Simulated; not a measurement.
# Li9Al4, PBE: a self-consistent calculation at fixed positions

Program: an electronic-structure code (development build), plane waves with its own PAW datasets. The cell is a crystal's, with a point defect. It was generated, and needn't be a real material.

## Input

Lengths are in Å, energies in eV and positions fractional. Keys for the starting density, mixing and convergence are left out.

```yaml
crystal:
  lattice:
    - [-0.001047, 4.45368, 0.001117]
    - [-7.842141, -2.22371, 5.117238]
    - [1.630807, 0.0009, 5.119396]
  atoms:
    - { symbol: Li, position: [0.780461, 0.524691, 0.857631] }
    - { symbol: Li, position: [0.263438, 0.462009, 0.186451] }
    - { symbol: Al, position: [0.803674, 0.709082, 0.186193] }
    - { symbol: Li, position: [0.183934, 0.310342, 0.768066] }
    - { symbol: Li, position: [0.895175, 0.810443, 0.631524] }
    - { symbol: Li, position: [0.124136, 0.169651, 0.33908] }
    - { symbol: Li, position: [0.577263, 0.091386, 0.680725] }
    - { symbol: Li, position: [0.516664, 0.8989, 0.247753] }
    - { symbol: Al, position: [0.604883, 0.213156, 0.059593] }
    - { symbol: Al, position: [0.398423, 0.794872, 0.908024] }
    - { symbol: Al, position: [0.693739, 0.405846, 0.431784] }
    - { symbol: Li, position: [0.316826, 0.615997, 0.50434] }
    - { symbol: Li, position: [0.945338, 0.999018, 0.972108] }
kpoints:
  mp_grid: { grid: [4, 2, 4], shift: [0.0, 0.0, 0.5] }
magnetization:
  spin_polarized: false
scf:
  occupations: { method: fermi_dirac }
  lower_state_search: "off"
hamiltonian:
  pseudopotentials: { kind: paw }
  xc: pbe
basis:
  ecutwfc: 420
```

## Result

- Free energy: -3992.5245 eV per cell, -307.1173 eV per atom (its zero depends on the PAW datasets)
- Energy extrapolated to zero smearing: -3992.4505 eV per cell
- Valence electrons: 39
- k-points at the start of the run: 16
- Spin: not polarised

Electrons near each atom are the smooth valence density's integral over a sphere (radii in Å: Li 1.40, Al 1.40). The spheres may overlap, only waves up to 11 Å⁻¹ are summed, and the values aren't ionic charges.

| Atom | Electrons |
|---|---|
| Li 1 | 2.68 |
| Li 2 | 2.81 |
| Al 3 | 2.09 |
| Li 4 | 2.77 |
| Li 5 | 2.75 |
| Li 6 | 2.69 |
| Li 7 | 2.73 |
| Li 8 | 2.90 |
| Al 9 | 1.90 |
| Al 10 | 2.06 |
| Al 11 | 1.92 |
| Li 12 | 2.72 |
| Li 13 | 2.74 |

Long-wave Fourier components of the smooth valence density, as its integral over the cell times exp(-iG·r), in electrons:

| h k l | d, Å | Re | Im |
|---|---|---|---|
| 0 1 0 | 9.026 | -0.29 | 0.37 |
| 0 0 1 | 5.178 | 1.05 | -0.01 |
| 0 1 1 | 5.119 | 1.79 | 0.19 |
| 0 2 0 | 4.513 | 0.46 | 0.25 |
| 1 0 0 | 4.325 | -0.84 | 0.31 |
| 1 -1 0 | 4.323 | 2.55 | 3.13 |
| 0 1 -1 | 4.050 | 0.86 | -0.79 |
| 0 2 1 | 3.966 | 2.99 | 1.12 |
| 1 1 0 | 3.581 | -2.75 | 1.80 |
| 1 -2 0 | 3.579 | -0.76 | 1.50 |
| 1 0 1 | 3.429 | -1.83 | 3.62 |
| 1 -1 -1 | 3.428 | -2.48 | -0.29 |
| 1 0 -1 | 3.220 | 4.11 | 0.32 |
| 1 -1 1 | 3.220 | 4.18 | -0.92 |

This state isn't known to be the ground state.
